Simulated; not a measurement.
# I11SeCs4Pt2, a composed functional: a self-consistent calculation at fixed positions

Program: an electronic-structure code (development build), plane waves with its own PAW datasets. The cell is a crystal's, with a point defect. It was generated, and needn't be a real material.

## Input

Lengths are in Å, energies in eV and positions fractional. Keys for the starting density, mixing and convergence are left out.

```yaml
crystal:
  lattice:
    - [-5.748588, 11.177653, 5.695933]
    - [5.57764, -0.01217, 5.549325]
    - [5.526368, 5.458166, 0.039102]
  atoms:
    - { symbol: I, position: [0.39826, 0.587982, 0.21725] }
    - { symbol: I, position: [0.898953, 0.119542, 0.252452] }
    - { symbol: I, position: [0.103639, 0.891046, 0.233302] }
    - { symbol: I, position: [0.621241, 0.404173, 0.209915] }
    - { symbol: Se, position: [0.09643, 0.884245, 0.742416] }
    - { symbol: I, position: [0.607252, 0.344155, 0.760763] }
    - { symbol: I, position: [0.390662, 0.642694, 0.760454] }
    - { symbol: I, position: [0.891388, 0.112361, 0.754853] }
    - { symbol: I, position: [0.13276, 0.365, 0.757229] }
    - { symbol: I, position: [0.610774, 0.817105, 0.797662] }
    - { symbol: I, position: [0.375259, 0.113365, 0.236998] }
    - { symbol: I, position: [0.880075, 0.627734, 0.22293] }
    - { symbol: Cs, position: [0.134301, 0.362787, 0.226896] }
    - { symbol: Cs, position: [0.628031, 0.849979, 0.221118] }
    - { symbol: Cs, position: [0.39013, 0.109528, 0.770322] }
    - { symbol: Cs, position: [0.902771, 0.650454, 0.748776] }
    - { symbol: Pt, position: [0.994515, 0.996229, 0.013394] }
    - { symbol: Pt, position: [0.509876, 0.51122, 0.976152] }
kpoints:
  mp_grid: { grid: [2, 3, 3], shift: [0.0, 0.0, 0.0] }
magnetization:
  spin_polarized: false
scf:
  occupations: { method: cold, width: 0.0152 }
  lower_state_search: "off"
hamiltonian:
  pseudopotentials: { kind: paw }
  xc: { exchange: rpbe, correlation: lda }
total_charge: 1
basis:
  ecutwfc: 420
```

## Result

- Free energy: -137169.0677 eV per cell, -7620.5038 eV per atom (its zero depends on the PAW datasets)
- Energy extrapolated to zero smearing: -137169.0677 eV per cell
- Valence electrons: 274
- k-points at the start of the run: 10
- Spin: not polarised

Electrons near each atom are the smooth valence density's integral over a sphere (radii in Å: I 1.40, Se 1.40, Cs 1.40, Pt 1.40). The spheres may overlap, only waves up to 11 Å⁻¹ are summed, and the values aren't ionic charges.

| Atom | Electrons |
|---|---|
| I 1 | 15.28 |
| I 2 | 15.19 |
| I 3 | 15.25 |
| I 4 | 15.22 |
| Se 5 | 14.76 |
| I 6 | 15.16 |
| I 7 | 15.21 |
| I 8 | 15.16 |
| I 9 | 15.09 |
| I 10 | 15.42 |
| I 11 | 15.12 |
| I 12 | 15.12 |
| Cs 13 | 6.72 |
| Cs 14 | 6.73 |
| Cs 15 | 6.73 |
| Cs 16 | 6.74 |
| Pt 17 | 17.15 |
| Pt 18 | 17.54 |

Long-wave Fourier components of the smooth valence density, as its integral over the cell times exp(-iG·r), in electrons:

| h k l | d, Å | Re | Im |
|---|---|---|---|
| 1 0 0 | 13.064 | 0.21 | 1.56 |
| 0 1 1 | 6.692 | -7.14 | 4.86 |
| 0 1 0 | 6.678 | 0.10 | 4.28 |
| 1 0 1 | 6.599 | -6.92 | -0.93 |
| 2 0 0 | 6.532 | 64.4 | -0.70 |
| 1 -1 0 | 6.418 | 56.4 | -0.46 |
| 1 1 1 | 6.400 | 27.9 | -0.80 |
| 0 0 1 | 6.339 | 53.1 | 1.13 |
| 1 -1 -1 | 5.593 | 65.3 | 6.40 |
| 1 1 0 | 5.566 | 62.6 | -6.43 |
| 2 0 1 | 5.524 | 63.1 | 1.75 |
| 2 -1 0 | 5.140 | 6.80 | -0.58 |
| 2 1 1 | 5.115 | -8.61 | -3.72 |
| 1 0 -1 | 5.095 | -9.56 | 9.35 |

This state isn't known to be the ground state.
